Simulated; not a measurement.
# HoSe2, r2SCAN: a self-consistent calculation at fixed positions

Program: an electronic-structure code (development build), plane waves with its own PAW datasets. The cell is a crystal's, with a point defect. It was generated, and needn't be a real material.

## Input

Lengths are in Å, energies in eV and positions fractional. Keys for the starting density, mixing and convergence are left out.

```yaml
crystal:
  lattice:
    - [-2.748223, 0.017525, 2.853983]
    - [2.773749, -0.105481, 2.879509]
    - [-0.123006, 5.620315, -0.087956]
  atoms:
    - { symbol: Ho, position: [0.601331, 0.485591, 0.477152], spin: 4.0 }
    - { symbol: Se, position: [0.057935, 0.996804, 0.521379] }
    - { symbol: Se, position: [0.516169, 0.499361, 0.021219] }
kpoints:
  mp_grid: { grid: [5, 5, 3], shift: [0.0, 0.5, 0.0] }
magnetization:
  spin_polarized: true
scf:
  occupations: { method: fermi_dirac }
hamiltonian:
  pseudopotentials: { kind: paw }
  xc: r2scan
basis:
  ecutwfc: 500
```

## Result

- Free energy: -22292.1216 eV per cell, -7430.7072 eV per atom (its zero depends on the PAW datasets)
- Energy extrapolated to zero smearing: -22292.0945 eV per cell
- Valence electrons: 53
- k-points at the start of the run: 38
- Spin: collinear
- Total spin moment of the cell: about 5.0 μB

Electrons near each atom are the smooth valence density's integral over a sphere (radii in Å: Ho 1.40, Se 1.40). The spheres may overlap, only waves up to 11 Å⁻¹ are summed, and the values aren't ionic charges. The spin moments are the program's own, from other spheres that don't overlap.

| Atom | Electrons | Spin moment, μB |
|---|---|---|
| Ho 1 | 18.82 | 3.90 |
| Se 2 | 15.16 | 0.12 |
| Se 3 | 14.86 | 0.53 |

Long-wave Fourier components of the smooth valence density, as the integral over the cell of the density times exp(-iG·r), in electrons:

| h k l | d, Å | Re | Im |
|---|---|---|---|
| 0 0 1 | 5.614 | -17.6 | -2.57 |
| 0 1 0 | 3.991 | -15.6 | -1.22 |
| 1 0 0 | 3.959 | -13.3 | 6.10 |
| 0 1 -1 | 3.338 | -8.71 | -4.17 |
| 1 0 1 | 3.251 | -8.76 | 1.48 |
| 1 0 -1 | 3.220 | -12.5 | -7.68 |
| 0 1 1 | 3.174 | -8.89 | 6.01 |
| 1 1 0 | 2.866 | 31.7 | -11.4 |
| 0 0 2 | 2.807 | 32.3 | -1.89 |
| 1 -1 0 | 2.759 | 29.3 | -13.3 |
| 1 1 -1 | 2.585 | -9.11 | 10.1 |
| 1 1 1 | 2.521 | -10.1 | 6.79 |
| 1 -1 1 | 2.520 | -8.84 | 8.87 |
| 1 -1 -1 | 2.434 | -7.03 | 11.3 |

A later search on this cell and these settings reached a state 4.3 meV per atom lower, so the state above isn't the ground state. An open f shell has many self-consistent states, and a run often ends in a higher one.
